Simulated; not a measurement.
# SeTh, a composed functional +U: a self-consistent calculation at fixed positions

Program: an electronic-structure code (development build), plane waves with its own PAW datasets. The cell is strained, with displaced atoms. It was generated, and needn't be a real material.

## Input

Lengths are in Å, energies in eV and positions fractional. Keys for the starting density, mixing and convergence are left out.

```yaml
crystal:
  lattice:
    - [-0.011605, 2.829601, 2.857799]
    - [2.989247, -0.019402, 2.865596]
    - [3.028455, 2.876607, -0.058611]
  atoms:
    - { symbol: Se, position: [0.394245, 0.510926, 0.511145] }
    - { symbol: Th, position: [0.019776, 0.988892, 0.000162] }
kpoints:
  mp_grid: { grid: [5, 5, 5], shift: [0.5, 0.5, 0.5] }
magnetization:
  spin_polarized: false
scf:
  occupations: { method: gaussian, width: 0.0609 }
  lower_state_search: "off"
hamiltonian:
  pseudopotentials: { kind: paw }
  xc: { exchange: r2scan, correlation: pbe }
  hubbard:
    projectors: all-electron-ortho-atomic
    sites: [{ species: Th, l: f, u_eff: 5.3 }]
basis:
  ecutwfc: 500
```

## Result

- Free energy: -18721.0384 eV per cell, -9360.5192 eV per atom (its zero depends on the PAW datasets)
- Energy extrapolated to zero smearing: -18721.0375 eV per cell
- Valence electrons: 28
- k-points at the start of the run: 63
- Spin: not polarised

Electrons near each atom are the smooth valence density's integral over a sphere (radii in Å: Se 1.40, Th 1.40). The spheres may overlap, only waves up to 11 Å⁻¹ are summed, and the values aren't ionic charges.

| Atom | Electrons |
|---|---|
| Se 1 | 15.61 |
| Th 2 | 8.68 |

Eigenvalues of the Hubbard occupation matrices (for one spin):

- Th 2 5f: 0.01 0.01 0.02 0.02 0.03 0.04 0.05

Long-wave Fourier components of the smooth valence density, as the integral over the cell of the density times exp(-iG·r), in electrons:

| h k l | d, Å | Re | Im |
|---|---|---|---|
| 0 0 1 | 3.429 | -7.01 | 0.83 |
| 0 1 0 | 3.369 | -7.07 | 1.15 |
| 1 0 0 | 3.354 | -4.60 | -7.85 |
| 1 1 1 | 3.337 | -5.50 | -6.17 |
| 0 1 1 | 3.014 | 14.7 | -1.25 |
| 1 1 0 | 2.890 | 12.2 | 5.78 |
| 1 0 1 | 2.862 | 12.0 | 5.49 |
| 1 0 -1 | 2.104 | 7.34 | 5.37 |
| 1 1 2 | 2.085 | 8.50 | 3.53 |
| 1 2 1 | 2.069 | 8.40 | 3.60 |
| 1 -1 0 | 2.066 | 7.11 | 5.20 |
| 0 1 -1 | 2.057 | 9.06 | 0.08 |
| 2 1 1 | 2.011 | 3.84 | 7.12 |
| 0 1 2 | 1.819 | -6.36 | 1.48 |

This state isn't known to be the ground state.
